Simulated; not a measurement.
# Al2P2, r2SCAN: a self-consistent calculation at fixed positions

Program: an electronic-structure code (development build), plane waves with its own PAW datasets. The cell is a known structure type with other elements put in, then strained and with its atoms displaced. It was generated, and needn't be a real material.

## Input

Lengths are in Å, energies in eV and positions fractional. Keys for the starting density, mixing and convergence are left out.

```yaml
crystal:
  lattice:
    - [1.652735, 2.837081, -0.019018]
    - [-1.633055, 2.825719, -0.013928]
    - [-0.009957, -0.037206, 6.411876]
  atoms:
    - { symbol: Al, position: [0.983129, 0.030977, 0.000207] }
    - { symbol: Al, position: [0.065759, 0.003701, 0.498822] }
    - { symbol: P, position: [0.330823, 0.314618, 0.219356] }
    - { symbol: P, position: [0.645017, 0.677609, 0.761155] }
kpoints:
  mp_grid: { grid: [6, 6, 3], shift: [0.5, 0.0, 0.5] }
magnetization:
  spin_polarized: false
scf:
  occupations: { method: methfessel_paxton, width: 0.1429 }
  lower_state_search: "off"
hamiltonian:
  pseudopotentials: { kind: paw }
  xc: r2scan
basis:
  ecutwfc: 500
```

## Result

- Free energy: -2599.4216 eV per cell, -649.8554 eV per atom (its zero depends on the PAW datasets)
- Energy extrapolated to zero smearing: -2599.4213 eV per cell
- Valence electrons: 16
- k-points at the start of the run: 54
- Spin: not polarised

Electrons near each atom are the smooth valence density's integral over a sphere (radii in Å: Al 1.40, P 1.39). The spheres may overlap, only waves up to 11 Å⁻¹ are summed, and the values aren't ionic charges.

| Atom | Electrons |
|---|---|
| Al 1 | 2.64 |
| Al 2 | 2.17 |
| P 3 | 4.91 |
| P 4 | 4.87 |

Long-wave Fourier components of the smooth valence density, as the integral over the cell of the density times exp(-iG·r), in electrons:

| h k l | d, Å | Re | Im |
|---|---|---|---|
| 0 0 1 | 6.412 | 1.10 | 0.05 |
| 0 0 2 | 3.206 | -2.91 | -0.56 |
| 1 0 0 | 2.850 | -1.06 | -0.28 |
| 0 1 0 | 2.833 | -0.59 | -0.14 |
| 1 1 0 | 2.831 | -1.00 | -0.41 |
| 1 0 -1 | 2.613 | 1.96 | 0.17 |
| 1 1 -1 | 2.601 | -2.25 | -0.03 |
| 1 0 1 | 2.596 | -2.17 | -0.21 |
| 0 1 -1 | 2.595 | 2.17 | -0.14 |
| 0 1 1 | 2.589 | -2.38 | -0.28 |
| 1 1 1 | 2.579 | 1.91 | 0.40 |
| 1 0 -2 | 2.139 | 0.61 | -0.01 |
| 0 0 3 | 2.137 | -0.45 | -0.10 |
| 1 1 -2 | 2.134 | 0.11 | 0.07 |

This state isn't known to be the ground state.
